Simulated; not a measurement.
# Sr4Li4Sb4, a composed functional: a self-consistent calculation at fixed positions

Program: an electronic-structure code (development build), plane waves with its own PAW datasets. The cell is a known structure type with other elements put in, at an estimated volume, with no exact symmetry. It was generated, and needn't be a real material.

## Input

Lengths are in Å, energies in eV and positions fractional. Keys for the starting density, mixing and convergence are left out.

```yaml
crystal:
  lattice:
    - [7.91982842, 0.03543983, 0.01664466]
    - [0.02122087, 4.85295847, -0.11643459]
    - [0.01749526, -0.20439422, 8.22361329]
  atoms:
    - { symbol: Sr, position: [0.007352, 0.235073, 0.283859] }
    - { symbol: Sr, position: [0.493441, 0.752817, 0.784821] }
    - { symbol: Sr, position: [0.502082, 0.256991, 0.206239] }
    - { symbol: Sr, position: [0.002059, 0.751937, 0.708867] }
    - { symbol: Li, position: [0.33819, 0.742528, 0.424337] }
    - { symbol: Li, position: [0.161928, 0.250321, 0.919102] }
    - { symbol: Li, position: [0.841633, 0.752005, 0.076235] }
    - { symbol: Li, position: [0.670747, 0.245638, 0.574144] }
    - { symbol: Sb, position: [0.27368, 0.250605, 0.600477] }
    - { symbol: Sb, position: [0.221154, 0.768151, 0.086087] }
    - { symbol: Sb, position: [0.780991, 0.25216, 0.900444] }
    - { symbol: Sb, position: [0.717849, 0.751221, 0.402997] }
kpoints:
  mp_grid: { grid: [3, 4, 3], shift: [0.0, 0.5, 0.0] }
magnetization:
  spin_polarized: false
scf:
  occupations: { method: fermi_dirac }
  lower_state_search: "off"
hamiltonian:
  pseudopotentials: { kind: paw }
  xc: { exchange: { b88: 0.68, pbe: 0.32 }, correlation: lyp }
basis:
  ecutwfc: 420
```

## Result

- Free energy: -41019.2448 eV per cell, -3418.2704 eV per atom (its zero depends on the PAW datasets)
- Energy extrapolated to zero smearing: -41019.2441 eV per cell
- Valence electrons: 112
- k-points at the start of the run: 18
- Spin: not polarised

Electrons near each atom are the smooth valence density's integral over a sphere (radii in Å: Sr 1.40, Li 1.40, Sb 1.40). The spheres may overlap, only waves up to 11 Å⁻¹ are summed, and the values aren't ionic charges.

| Atom | Electrons |
|---|---|
| Sr 1 | 8.05 |
| Sr 2 | 8.06 |
| Sr 3 | 8.05 |
| Sr 4 | 8.06 |
| Li 5 | 2.66 |
| Li 6 | 2.73 |
| Li 7 | 2.68 |
| Li 8 | 2.69 |
| Sb 9 | 13.31 |
| Sb 10 | 13.31 |
| Sb 11 | 13.29 |
| Sb 12 | 13.29 |

Long-wave Fourier components of the smooth valence density, as the integral over the cell of the density times exp(-iG·r), in electrons:

| h k l | d, Å | Re | Im |
|---|---|---|---|
| 0 0 1 | 8.216 | 0.71 | 1.32 |
| 1 0 0 | 7.920 | 0.53 | -0.85 |
| 1 0 1 | 5.715 | 5.98 | -0.16 |
| 1 0 -1 | 5.689 | 3.93 | -1.22 |
| 0 1 0 | 4.848 | 1.81 | -0.04 |
| 0 1 -1 | 4.268 | -4.30 | 0.65 |
| 1 1 0 | 4.152 | 1.17 | -1.95 |
| 1 -1 0 | 4.119 | 0.97 | -0.37 |
| 0 0 2 | 4.108 | -1.14 | -0.46 |
| 0 1 1 | 4.089 | 5.98 | -1.15 |
| 2 0 0 | 3.960 | -20.8 | -1.05 |
| 1 1 -1 | 3.766 | 28.7 | -0.69 |
| 1 -1 1 | 3.748 | -28.7 | -3.88 |
| 1 0 2 | 3.654 | -32.0 | -0.86 |

This state isn't known to be the ground state.
